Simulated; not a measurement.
# C3H8, r2SCAN: a self-consistent calculation at fixed positions

Program: an electronic-structure code (development build), plane waves with its own PAW datasets. The system is an isolated atom, molecule or cluster in a periodic box.

## Input

Lengths are in Å, energies in eV and positions fractional. Keys for the starting density, mixing and convergence are left out.

```yaml
crystal:
  lattice:
    - [15.202308, 0.0, 0.0]
    - [0.0, 14.661083, 0.0]
    - [0.0, 0.0, 14.998492]
  atoms:
    - { symbol: C, position: [0.482414825, 0.466726856, 0.52775354] }
    - { symbol: C, position: [0.446588855, 0.475447741, 0.438456225] }
    - { symbol: C, position: [0.564385802, 0.532689493, 0.543245751] }
    - { symbol: H, position: [0.43692028, 0.491005874, 0.581571802] }
    - { symbol: H, position: [0.502688489, 0.400337087, 0.547685396] }
    - { symbol: H, position: [0.418283045, 0.545437499, 0.431989864] }
    - { symbol: H, position: [0.386084471, 0.431821141, 0.435726039] }
    - { symbol: H, position: [0.490062111, 0.466582371, 0.391331024] }
    - { symbol: H, position: [0.613915529, 0.507916835, 0.494981419] }
    - { symbol: H, position: [0.587647911, 0.534894655, 0.608668976] }
    - { symbol: H, position: [0.544860773, 0.599662913, 0.52296437] }
kpoints:
  mp_grid: { grid: [1, 1, 1], shift: [0.0, 0.0, 0.0] }
magnetization:
  spin_polarized: false
scf:
  occupations: { method: fermi_dirac }
  lower_state_search: "off"
hamiltonian:
  pseudopotentials: { kind: paw }
  xc: r2scan
basis:
  ecutwfc: 500
```

## Result

- Free energy: -884.0634 eV per cell, -80.3694 eV per atom (its zero depends on the PAW datasets)
- Energy extrapolated to zero smearing: -884.0634 eV per cell
- Valence electrons: 20
- k-points at the start of the run: 1
- Spin: not polarised

Electrons near each atom are the smooth valence density's integral over a sphere (radii in Å: C 1.06, H 0.66). The spheres may overlap, only waves up to 11 Å⁻¹ are summed, and the values aren't ionic charges.

| Atom | Electrons |
|---|---|
| C 1 | 4.69 |
| C 2 | 4.82 |
| C 3 | 4.62 |
| H 4 | 0.86 |
| H 5 | 0.92 |
| H 6 | 0.85 |
| H 7 | 0.85 |
| H 8 | 1.04 |
| H 9 | 0.87 |
| H 10 | 0.94 |
| H 11 | 0.91 |

Long-wave Fourier components of the smooth valence density, as its integral over the cell times exp(-iG·r), in electrons:

| h k l | d, Å | Re | Im |
|---|---|---|---|
| 1 0 0 | 15.202 | -18.2 | -0.30 |
| 0 0 1 | 14.998 | -18.3 | 0.34 |
| 0 1 0 | 14.661 | -18.8 | -0.74 |
| 1 0 1 | 10.677 | 15.2 | -0.15 |
| 1 0 -1 | 10.677 | 18.1 | 0.55 |
| 1 1 0 | 10.553 | 16.1 | 1.04 |
| 1 -1 0 | 10.553 | 18.2 | -0.46 |
| 0 1 1 | 10.484 | 16.8 | 0.38 |
| 0 1 -1 | 10.484 | 17.7 | 0.95 |
| 1 1 1 | 8.631 | -12.9 | -0.65 |
| 1 1 -1 | 8.631 | -16.5 | -1.10 |
| 1 -1 1 | 8.631 | -15.7 | 0.83 |
| 1 -1 -1 | 8.631 | -17.6 | 0.13 |
| 2 0 0 | 7.601 | 13.5 | 0.66 |

This state isn't known to be the ground state.
